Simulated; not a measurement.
# SmPd2Ir2, revPBE: a self-consistent calculation at fixed positions

Program: an electronic-structure code (development build), plane waves with its own PAW datasets. The cell is a slab in vacuum. It was generated, and needn't be a real material.

## Input

Lengths are in Å, energies in eV and positions fractional. Keys for the starting density, mixing and convergence are left out.

```yaml
crystal:
  lattice:
    - [5.598994, 0.0, 0.0]
    - [1.447178, -3.756818, 0.0]
    - [0.0, 0.0, 19.82226012]
  atoms:
    - { symbol: Sm, position: [0.254281, 0.89635, 0.57118916] }
    - { symbol: Pd, position: [0.68055, 0.160833, 0.5218538] }
    - { symbol: Pd, position: [0.52554, 0.746225, 0.42881084] }
    - { symbol: Ir, position: [0.334336, 0.34809, 0.45058647] }
    - { symbol: Ir, position: [0.87239, 0.574226, 0.49726428] }
kpoints:
  mp_grid: { grid: [4, 5, 1], shift: [0.0, 0.0, 0.0] }
magnetization:
  spin_polarized: false
scf:
  occupations: { method: fermi_dirac }
  lower_state_search: "off"
hamiltonian:
  pseudopotentials: { kind: paw }
  xc: revpbe
efield:
  axis: 3
  dipole_correction: true
basis:
  ecutwfc: 420
```

## Result

- Free energy: -46088.0097 eV per cell, -9217.6019 eV per atom (its zero depends on the PAW datasets)
- Energy extrapolated to zero smearing: -46087.5197 eV per cell
- Valence electrons: 86
- k-points at the start of the run: 11
- Spin: not polarised

Electrons near each atom are the smooth valence density's integral over a sphere (radii in Å: Sm 1.40, Pd 1.40, Ir 1.40). The spheres may overlap, only waves up to 11 Å⁻¹ are summed, and the values aren't ionic charges.

| Atom | Electrons |
|---|---|
| Sm 1 | 13.67 |
| Pd 2 | 18.00 |
| Pd 3 | 17.94 |
| Ir 4 | 16.36 |
| Ir 5 | 16.38 |

Long-wave Fourier components of the smooth valence density, as its integral over the cell times exp(-iG·r), in electrons:

| h k l | d, Å | Re | Im |
|---|---|---|---|
| 0 0 1 | 19.822 | -80.6 | -3.95 |
| 0 0 2 | 9.911 | 66.0 | 7.11 |
| 0 0 3 | 6.607 | -46.0 | -8.79 |
| 1 0 0 | 5.225 | -19.3 | 2.03 |
| 1 0 1 | 5.052 | 18.1 | 3.99 |
| 1 0 -1 | 5.052 | 16.3 | -10.8 |
| 0 0 4 | 4.956 | 25.4 | 8.62 |
| 1 0 2 | 4.622 | -12.4 | -5.87 |
| 1 0 -2 | 4.622 | -10.6 | 20.0 |
| 1 0 3 | 4.098 | 3.29 | 3.44 |
| 1 0 -3 | 4.098 | 4.19 | -27.4 |
| 0 0 5 | 3.965 | -8.03 | -6.74 |
| 0 1 0 | 3.757 | -2.42 | 3.90 |
| 1 1 0 | 3.757 | -4.59 | -3.45 |

This state isn't known to be the ground state.
